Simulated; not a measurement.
# Be2Li2P2, a composed functional: a self-consistent calculation at fixed positions

Program: an electronic-structure code (development build), plane waves with its own PAW datasets. The cell is strained, with displaced atoms. It was generated, and needn't be a real material.

## Input

Lengths are in Å, energies in eV and positions fractional. Keys for the starting density, mixing and convergence are left out.

```yaml
crystal:
  lattice:
    - [3.71602, 0.060118, 0.017899]
    - [0.060118, 3.58408, -0.054401]
    - [0.02985, -0.090724, 5.598639]
  atoms:
    - { symbol: Be, position: [0.986394, 0.986575, 0.932741] }
    - { symbol: Be, position: [0.516997, 0.495827, 0.001382] }
    - { symbol: Li, position: [0.548594, 0.980336, 0.637173] }
    - { symbol: Li, position: [0.996323, 0.488438, 0.37421] }
    - { symbol: P, position: [0.469633, 0.006265, 0.240003] }
    - { symbol: P, position: [0.021054, 0.490536, 0.767452] }
kpoints:
  mp_grid: { grid: [5, 5, 3], shift: [0.5, 0.0, 0.0] }
magnetization:
  spin_polarized: false
scf:
  occupations: { method: fermi_dirac }
  lower_state_search: "off"
hamiltonian:
  pseudopotentials: { kind: paw }
  xc: { exchange: { rpbe: 0.28, pbe: 0.72 }, correlation: vwn5 }
basis:
  ecutwfc: 420
```

## Result

- Free energy: -2154.2207 eV per cell, -359.0368 eV per atom (its zero depends on the PAW datasets)
- Energy extrapolated to zero smearing: -2154.2207 eV per cell
- Valence electrons: 20
- k-points at the start of the run: 38
- Spin: not polarised

Electrons near each atom are the smooth valence density's integral over a sphere (radii in Å: Be 1.31, Li 1.40, P 1.39). The spheres may overlap, only waves up to 11 Å⁻¹ are summed, and the values aren't ionic charges.

| Atom | Electrons |
|---|---|
| Be 1 | 2.33 |
| Be 2 | 2.13 |
| Li 3 | 3.03 |
| Li 4 | 3.00 |
| P 5 | 4.73 |
| P 6 | 5.04 |

Long-wave Fourier components of the smooth valence density, as the integral over the cell of the density times exp(-iG·r), in electrons:

| h k l | d, Å | Re | Im |
|---|---|---|---|
| 0 0 1 | 5.596 | -0.05 | 0.58 |
| 1 0 0 | 3.714 | 0.16 | -0.01 |
| 0 1 0 | 3.581 | -0.02 | -0.11 |
| 1 0 1 | 3.110 | -0.70 | 1.30 |
| 1 0 -1 | 3.079 | 0.42 | -1.93 |
| 0 1 -1 | 3.061 | 0.23 | 0.96 |
| 0 1 1 | 2.974 | -0.30 | -0.83 |
| 0 0 2 | 2.798 | -2.63 | 0.53 |
| 1 1 0 | 2.622 | -5.38 | 0.10 |
| 1 -1 0 | 2.536 | -4.93 | 0.71 |
| 1 1 -1 | 2.389 | 3.18 | -0.05 |
| 1 1 1 | 2.360 | 1.97 | -0.08 |
| 1 -1 1 | 2.337 | 1.62 | -0.46 |
| 1 -1 -1 | 2.285 | 3.11 | -0.58 |

This state isn't known to be the ground state.
